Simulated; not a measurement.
# Cl6Ti2Cs2, PBE: a self-consistent calculation at fixed positions

Program: an electronic-structure code (development build), plane waves with its own PAW datasets. The cell is a known structure type with other elements put in, then strained and with its atoms displaced. It was generated, and needn't be a real material.

## Input

Lengths are in Å, energies in eV and positions fractional. Keys for the starting density, mixing and convergence are left out.

```yaml
crystal:
  lattice:
    - [3.839206, 6.254836, -0.090845]
    - [-3.58001, 6.105189, 0.028753]
    - [-0.099305, -0.029766, 6.164944]
  atoms:
    - { symbol: Cl, position: [0.157717, 0.188859, 0.234361] }
    - { symbol: Cl, position: [0.851806, 0.335953, 0.752347] }
    - { symbol: Cl, position: [0.651133, 0.193049, 0.248937] }
    - { symbol: Cl, position: [0.839872, 0.806221, 0.755964] }
    - { symbol: Cl, position: [0.133911, 0.689818, 0.269559] }
    - { symbol: Cl, position: [0.291466, 0.836318, 0.716656] }
    - { symbol: Ti, position: [0.010648, 0.018779, 0.009569] }
    - { symbol: Ti, position: [0.018737, 0.948155, 0.498821] }
    - { symbol: Cs, position: [0.333067, 0.358042, 0.741453] }
    - { symbol: Cs, position: [0.673102, 0.667019, 0.2555] }
kpoints:
  mp_grid: { grid: [3, 3, 3], shift: [0.0, 0.5, 0.0] }
magnetization:
  spin_polarized: false
scf:
  occupations: { method: fermi_dirac }
  lower_state_search: "off"
hamiltonian:
  pseudopotentials: { kind: paw }
  xc: pbe
basis:
  ecutwfc: 420
```

## Result

- Free energy: -22832.8043 eV per cell, -2283.2804 eV per atom (its zero depends on the PAW datasets)
- Energy extrapolated to zero smearing: -22832.6075 eV per cell
- Valence electrons: 84
- k-points at the start of the run: 14
- Spin: not polarised

Electrons near each atom are the smooth valence density's integral over a sphere (radii in Å: Cl 1.28, Ti 1.40, Cs 1.40). The spheres may overlap, only waves up to 11 Å⁻¹ are summed, and the values aren't ionic charges.

| Atom | Electrons |
|---|---|
| Cl 1 | 6.24 |
| Cl 2 | 6.22 |
| Cl 3 | 6.20 |
| Cl 4 | 6.21 |
| Cl 5 | 6.36 |
| Cl 6 | 6.35 |
| Ti 7 | 10.75 |
| Ti 8 | 11.13 |
| Cs 9 | 6.69 |
| Cs 10 | 6.69 |

Long-wave Fourier components of the smooth valence density, as its integral over the cell times exp(-iG·r), in electrons:

| h k l | d, Å | Re | Im |
|---|---|---|---|
| 1 0 0 | 6.473 | 23.5 | -2.24 |
| 0 1 0 | 6.244 | 16.8 | 2.59 |
| 1 1 0 | 6.176 | 19.7 | 1.16 |
| 0 0 1 | 6.162 | -1.64 | -0.77 |
| 1 0 -1 | 4.538 | -1.10 | 1.32 |
| 0 1 1 | 4.436 | -0.53 | -7.38 |
| 1 0 1 | 4.393 | 2.00 | 2.47 |
| 1 1 -1 | 4.382 | -0.80 | -4.17 |
| 1 1 1 | 4.343 | -1.51 | -3.42 |
| 0 1 -1 | 4.338 | 1.71 | -4.38 |
| 1 -1 0 | 3.706 | 15.8 | -6.39 |
| 2 1 0 | 3.663 | 16.1 | -4.88 |
| 1 2 0 | 3.538 | 14.1 | 1.04 |
| 2 0 0 | 3.237 | 2.14 | -4.80 |

This state isn't known to be the ground state.
